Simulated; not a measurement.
# F6Cs3Ag, r2SCAN: a self-consistent calculation at fixed positions

Program: an electronic-structure code (development build), plane waves with its own PAW datasets. The cell is a known structure type with other elements put in, then strained and with its atoms displaced. It was generated, and needn't be a real material.

## Input

Lengths are in Å, energies in eV and positions fractional. Keys for the starting density, mixing and convergence are left out.

```yaml
crystal:
  lattice:
    - [-0.021132, 4.383594, 4.623961]
    - [4.803163, -0.057238, 4.660067]
    - [4.66926, 4.285797, 0.076665]
  atoms:
    - { symbol: F, position: [0.789897, 0.222584, 0.230501] }
    - { symbol: F, position: [0.241069, 0.756171, 0.209169] }
    - { symbol: F, position: [0.198684, 0.789996, 0.786624] }
    - { symbol: F, position: [0.77826, 0.221965, 0.778404] }
    - { symbol: F, position: [0.230345, 0.245249, 0.75811] }
    - { symbol: F, position: [0.801471, 0.744801, 0.242092] }
    - { symbol: Cs, position: [0.487975, 0.485253, 0.519527] }
    - { symbol: Ag, position: [0.975061, 0.005164, 0.998843] }
    - { symbol: Cs, position: [0.234956, 0.248028, 0.268784] }
    - { symbol: Cs, position: [0.752132, 0.752907, 0.75292] }
kpoints:
  mp_grid: { grid: [4, 4, 4], shift: [0.5, 0.0, 0.0] }
magnetization:
  spin_polarized: false
scf:
  occupations: { method: fermi_dirac }
  lower_state_search: "off"
hamiltonian:
  pseudopotentials: { kind: paw }
  xc: r2scan
basis:
  ecutwfc: 500
```

## Result

- Free energy: -29523.8622 eV per cell, -2952.3862 eV per atom (its zero depends on the PAW datasets)
- Energy extrapolated to zero smearing: -29523.7853 eV per cell
- Valence electrons: 88
- k-points at the start of the run: 32
- Spin: not polarised

Electrons near each atom are the smooth valence density's integral over a sphere (radii in Å: F 0.96, Cs 1.40, Ag 1.40). The spheres may overlap, only waves up to 11 Å⁻¹ are summed, and the values aren't ionic charges.

| Atom | Electrons |
|---|---|
| F 1 | 6.70 |
| F 2 | 6.69 |
| F 3 | 6.71 |
| F 4 | 6.79 |
| F 5 | 6.72 |
| F 6 | 6.72 |
| Cs 7 | 6.85 |
| Ag 8 | 18.50 |
| Cs 9 | 6.69 |
| Cs 10 | 6.68 |

Long-wave Fourier components of the smooth valence density, as its integral over the cell times exp(-iG·r), in electrons:

| h k l | d, Å | Re | Im |
|---|---|---|---|
| 0 1 0 | 5.352 | 14.4 | -1.06 |
| 1 0 0 | 5.304 | 18.7 | 1.78 |
| 1 1 1 | 5.264 | 16.2 | 1.69 |
| 0 0 1 | 5.152 | 15.3 | 0.81 |
| 0 1 1 | 4.744 | 23.9 | 3.11 |
| 1 1 0 | 4.603 | 23.1 | 3.31 |
| 1 0 1 | 4.361 | 23.1 | 1.26 |
| 1 2 1 | 3.344 | 13.0 | 4.37 |
| 1 -1 0 | 3.267 | 13.4 | 1.93 |
| 1 0 -1 | 3.264 | 13.3 | 2.42 |
| 2 1 1 | 3.181 | 12.6 | 5.79 |
| 1 1 2 | 3.157 | 12.9 | 0.39 |
| 0 1 -1 | 3.151 | 12.0 | 0.08 |
| 0 2 1 | 2.874 | 2.76 | -0.08 |

This state isn't known to be the ground state.
